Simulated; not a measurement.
# Se6Al4, r2SCAN: a self-consistent calculation at fixed positions

Program: an electronic-structure code (development build), plane waves with its own PAW datasets. The cell is strained, with displaced atoms. It was generated, and needn't be a real material.

## Input

Lengths are in Å, energies in eV and positions fractional. Keys for the starting density, mixing and convergence are left out.

```yaml
crystal:
  lattice:
    - [0.192969, 6.530554, 0.05458]
    - [5.888454, -3.097827, -0.133214]
    - [3.988543, 0.057581, -6.475404]
  atoms:
    - { symbol: Se, position: [0.771959, 0.333476, 0.006012] }
    - { symbol: Se, position: [0.605399, 0.351163, 0.508773] }
    - { symbol: Se, position: [0.091073, 0.004395, 0.004782] }
    - { symbol: Se, position: [0.925646, 0.000982, 0.512242] }
    - { symbol: Se, position: [0.435276, 0.682761, 0.998259] }
    - { symbol: Se, position: [0.243246, 0.652552, 0.506553] }
    - { symbol: Al, position: [0.44981, 0.06494, 0.879735] }
    - { symbol: Al, position: [0.602842, 0.061914, 0.40451] }
    - { symbol: Al, position: [0.15754, 0.438435, 0.860319] }
    - { symbol: Al, position: [0.31659, 0.426594, 0.374563] }
kpoints:
  mp_grid: { grid: [3, 4, 3], shift: [0.5, 0.0, 0.5] }
magnetization:
  spin_polarized: false
scf:
  occupations: { method: fermi_dirac, width: 0.0423 }
  lower_state_search: "off"
hamiltonian:
  pseudopotentials: { kind: paw }
  xc: r2scan
basis:
  ecutwfc: 500
```

## Result

- Free energy: -35038.9911 eV per cell, -3503.8991 eV per atom (its zero depends on the PAW datasets)
- Energy extrapolated to zero smearing: -35038.9911 eV per cell
- Valence electrons: 108
- k-points at the start of the run: 19
- Spin: not polarised

Electrons near each atom are the smooth valence density's integral over a sphere (radii in Å: Se 1.40, Al 1.40). The spheres may overlap, only waves up to 11 Å⁻¹ are summed, and the values aren't ionic charges.

| Atom | Electrons |
|---|---|
| Se 1 | 15.13 |
| Se 2 | 15.27 |
| Se 3 | 15.17 |
| Se 4 | 15.07 |
| Se 5 | 15.30 |
| Se 6 | 15.31 |
| Al 7 | 2.39 |
| Al 8 | 2.12 |
| Al 9 | 2.31 |
| Al 10 | 2.24 |

Long-wave Fourier components of the smooth valence density, as the integral over the cell of the density times exp(-iG·r), in electrons:

| h k l | d, Å | Re | Im |
|---|---|---|---|
| 0 0 1 | 6.403 | -0.15 | 2.07 |
| 0 1 1 | 5.737 | 3.16 | 0.42 |
| 1 0 0 | 5.624 | 0.53 | -0.75 |
| 1 -1 0 | 5.335 | -2.02 | 3.35 |
| 0 1 0 | 5.034 | -0.73 | -2.14 |
| 1 0 1 | 4.992 | 0.46 | -0.65 |
| 1 -1 -1 | 4.883 | -1.53 | 0.88 |
| 0 1 2 | 3.777 | -0.53 | -0.61 |
| 1 0 -1 | 3.730 | -1.03 | -0.94 |
| 1 -1 1 | 3.601 | -1.52 | 0.90 |
| 1 1 1 | 3.491 | -5.01 | -38.4 |
| 1 -2 -1 | 3.316 | 0.57 | -36.6 |
| 2 -1 0 | 3.261 | 33.4 | -4.12 |
| 0 1 -1 | 3.205 | 3.28 | 0.13 |

This state isn't known to be the ground state.
